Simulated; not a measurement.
# NbKO3, PBE with spin-orbit coupling: a self-consistent calculation at fixed positions

Program: an electronic-structure code (development build), plane waves with its own PAW datasets. The cell matches entry 2310011 of the Crystallography Open Database, at 1.023 times its volume per atom.

## Input

Lengths are in Å, energies in eV and positions fractional. Keys for the starting density, mixing and convergence are left out.

```yaml
crystal:
  lattice:
    - [-2.87000494, 0.0, 2.88159176]
    - [0.0, -4.00097933, 0.0]
    - [2.87000494, 0.0, 2.88159176]
  atoms:
    - { symbol: Nb, position: [0.0, 0.0, 0.0], spin: 1, spin_axis: [0.70568, 0.0, 0.70853] }
    - { symbol: K, position: [0.517, 0.5, 0.517] }
    - { symbol: O, position: [0.021, 0.5, 0.021] }
    - { symbol: O, position: [0.031, 0.0, 0.539] }
    - { symbol: O, position: [0.539, 0.0, 0.031] }
kpoints:
  mp_grid: { grid: [5, 5, 5], shift: [0.0, 0.5, 0.0] }
magnetization:
  noncollinear: true
  spin_orbit: true
scf:
  occupations: { method: fermi_dirac }
hamiltonian:
  pseudopotentials: { kind: paw_fr }
  xc: pbe
basis:
  ecutwfc: 420
```

## Result

- Free energy: -7798.5980 eV per cell, -1559.7196 eV per atom (its zero depends on the PAW datasets)
- Energy extrapolated to zero smearing: -7798.5980 eV per cell
- Valence electrons: 40
- k-points at the start of the run: 65
- Spin: spinor wavefunctions, with every site's spin moment under 0.01 μB

Electrons near each atom are the smooth valence density's integral over a sphere (radii in Å: Nb 1.40, K 1.40, O 0.95). The spheres may overlap, only waves up to 11 Å⁻¹ are summed, and the values aren't ionic charges.

| Atom | Electrons |
|---|---|
| Nb 1 | 12.00 |
| K 2 | 7.92 |
| O 3 | 5.74 |
| O 4 | 5.74 |
| O 5 | 5.74 |

Long-wave Fourier components of the smooth valence density, as its integral over the cell times exp(-iG·r), in electrons:

| h k l | d, Å | Re | Im |
|---|---|---|---|
| 1 0 0 | 4.067 | 7.50 | 0.28 |
| 0 0 1 | 4.067 | 7.50 | 0.28 |
| 0 1 0 | 4.001 | 7.36 | 0.00 |
| 1 0 1 | 2.882 | 7.39 | 1.65 |
| 1 0 -1 | 2.870 | 6.77 | 0.00 |
| 1 1 0 | 2.852 | 6.75 | 0.32 |
| 1 -1 0 | 2.852 | 6.75 | 0.32 |
| 0 1 1 | 2.852 | 6.75 | 0.32 |
| 0 1 -1 | 2.852 | 6.75 | -0.32 |
| 1 1 1 | 2.338 | -9.03 | 4.95 |
| 1 -1 1 | 2.338 | -9.03 | 4.95 |
| 1 1 -1 | 2.332 | -9.92 | 0.00 |
| 1 -1 -1 | 2.332 | -9.92 | 0.00 |
| 2 0 0 | 2.034 | 15.4 | -4.14 |

This state isn't known to be the ground state.
